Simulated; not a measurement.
# ZnF6Sn, PBE: a self-consistent calculation at fixed positions

Program: an electronic-structure code (development build), plane waves with its own PAW datasets. The cell is strained, with displaced atoms. It was generated, and needn't be a real material.

## Input

Lengths are in Å, energies in eV and positions fractional. Keys for the starting density, mixing and convergence are left out.

```yaml
crystal:
  lattice:
    - [5.522476, -0.080598, -0.032766]
    - [-2.831038, 4.673669, 0.012241]
    - [-2.813403, 1.580537, 4.579566]
  atoms:
    - { symbol: Zn, position: [0.495507, 0.495406, 0.50434] }
    - { symbol: F, position: [0.421903, 0.9768, 0.253525] }
    - { symbol: F, position: [0.016088, 0.189916, 0.238588] }
    - { symbol: F, position: [0.818271, 0.594992, 0.245449] }
    - { symbol: F, position: [0.585887, 0.012119, 0.755232] }
    - { symbol: F, position: [0.974863, 0.807173, 0.753363] }
    - { symbol: F, position: [0.184729, 0.417913, 0.743853] }
    - { symbol: Sn, position: [0.001072, 0.993061, 0.005226] }
kpoints:
  mp_grid: { grid: [4, 4, 4], shift: [0.0, 0.0, 0.5] }
magnetization:
  spin_polarized: false
scf:
  occupations: { method: fermi_dirac }
  lower_state_search: "off"
hamiltonian:
  pseudopotentials: { kind: paw }
  xc: pbe
basis:
  ecutwfc: 420
```

## Result

- Free energy: -14193.6314 eV per cell, -1774.2039 eV per atom (its zero depends on the PAW datasets)
- Energy extrapolated to zero smearing: -14193.6314 eV per cell
- Valence electrons: 68
- k-points at the start of the run: 32
- Spin: not polarised

Electrons near each atom are the smooth valence density's integral over a sphere (radii in Å: Zn 1.40, F 0.96, Sn 1.40). The spheres may overlap, only waves up to 11 Å⁻¹ are summed, and the values aren't ionic charges.

| Atom | Electrons |
|---|---|
| Zn 1 | 10.40 |
| F 2 | 6.66 |
| F 3 | 6.67 |
| F 4 | 6.71 |
| F 5 | 6.67 |
| F 6 | 6.67 |
| F 7 | 6.66 |
| Sn 8 | 12.73 |

Long-wave Fourier components of the smooth valence density, as the integral over the cell of the density times exp(-iG·r), in electrons:

| h k l | d, Å | Re | Im |
|---|---|---|---|
| 0 0 1 | 4.564 | 1.24 | -0.05 |
| 1 -1 -1 | 4.548 | 7.30 | -0.57 |
| 1 0 0 | 4.414 | 7.27 | 0.24 |
| 0 1 0 | 4.390 | 6.95 | 1.08 |
| 1 -1 0 | 3.916 | 15.0 | 0.36 |
| 1 0 -1 | 3.885 | 15.6 | 1.27 |
| 0 1 1 | 3.833 | 15.3 | -0.30 |
| 1 -1 -2 | 2.801 | 17.9 | 0.77 |
| 2 -1 -1 | 2.760 | 1.88 | 0.52 |
| 0 1 -1 | 2.756 | 18.7 | 1.20 |
| 1 0 1 | 2.748 | 18.8 | 0.16 |
| 1 -2 -1 | 2.730 | 2.12 | -0.83 |
| 1 1 0 | 2.662 | 0.76 | 1.14 |
| 1 0 -2 | 2.376 | -5.52 | 0.50 |

This state isn't known to be the ground state.
